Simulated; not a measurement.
# IrLa2In8, r2SCAN: a self-consistent calculation at fixed positions

Program: an electronic-structure code (development build), plane waves with its own PAW datasets. The cell is strained, with displaced atoms. It was generated, and needn't be a real material.

## Input

Lengths are in Å, energies in eV and positions fractional. Keys for the starting density, mixing and convergence are left out.

```yaml
crystal:
  lattice:
    - [4.809089, -0.018526, -0.014228]
    - [-0.018526, 4.756046, 0.015231]
    - [-0.037225, 0.039848, 12.681952]
  atoms:
    - { symbol: Ir, position: [0.010313, 0.987778, 0.525446] }
    - { symbol: La, position: [0.005665, 0.998741, 0.794889] }
    - { symbol: La, position: [0.994475, 0.021651, 0.19429] }
    - { symbol: In, position: [0.468218, 0.030685, 0.992163] }
    - { symbol: In, position: [0.051628, 0.525505, 0.002584] }
    - { symbol: In, position: [0.044527, 0.486274, 0.612277] }
    - { symbol: In, position: [0.486044, 0.027069, 0.64389] }
    - { symbol: In, position: [0.011836, 0.509829, 0.38264] }
    - { symbol: In, position: [0.507196, 0.991238, 0.384737] }
    - { symbol: In, position: [0.543687, 0.501228, 0.793354] }
    - { symbol: In, position: [0.453005, 0.499157, 0.207518] }
kpoints:
  mp_grid: { grid: [4, 4, 2], shift: [0.5, 0.5, 0.0] }
magnetization:
  spin_polarized: false
scf:
  occupations: { method: fermi_dirac }
  lower_state_search: "off"
hamiltonian:
  pseudopotentials: { kind: paw }
  xc: r2scan
basis:
  ecutwfc: 500
```

## Result

- Free energy: -69377.4956 eV per cell, -6307.0451 eV per atom (its zero depends on the PAW datasets)
- Energy extrapolated to zero smearing: -69377.4001 eV per cell
- Valence electrons: 143
- k-points at the start of the run: 16
- Spin: not polarised

Electrons near each atom are the smooth valence density's integral over a sphere (radii in Å: Ir 1.40, La 1.40, In 1.40). The spheres may overlap, only waves up to 11 Å⁻¹ are summed, and the values aren't ionic charges.

| Atom | Electrons |
|---|---|
| Ir 1 | 15.94 |
| La 2 | 8.27 |
| La 3 | 8.21 |
| In 4 | 11.40 |
| In 5 | 11.40 |
| In 6 | 11.61 |
| In 7 | 11.57 |
| In 8 | 11.44 |
| In 9 | 11.38 |
| In 10 | 11.48 |
| In 11 | 11.45 |

Long-wave Fourier components of the smooth valence density, as its integral over the cell times exp(-iG·r), in electrons:

| h k l | d, Å | Re | Im |
|---|---|---|---|
| 0 0 1 | 12.682 | -14.1 | 4.50 |
| 0 0 2 | 6.341 | 5.35 | -4.52 |
| 1 0 0 | 4.809 | 7.57 | -10.4 |
| 0 1 0 | 4.756 | 7.13 | -1.55 |
| 1 0 -1 | 4.505 | -13.0 | -1.46 |
| 1 0 1 | 4.488 | -18.0 | -1.50 |
| 0 1 1 | 4.462 | -11.5 | 3.58 |
| 0 1 -1 | 4.444 | -14.6 | -5.17 |
| 0 0 3 | 4.227 | 8.44 | 2.58 |
| 1 0 -2 | 3.842 | 26.1 | 0.09 |
| 1 0 2 | 3.821 | 15.0 | -11.0 |
| 0 1 2 | 3.816 | 11.4 | -1.63 |
| 0 1 -2 | 3.793 | 18.1 | 4.63 |
| 1 -1 0 | 3.395 | -12.0 | -0.85 |

This state isn't known to be the ground state.
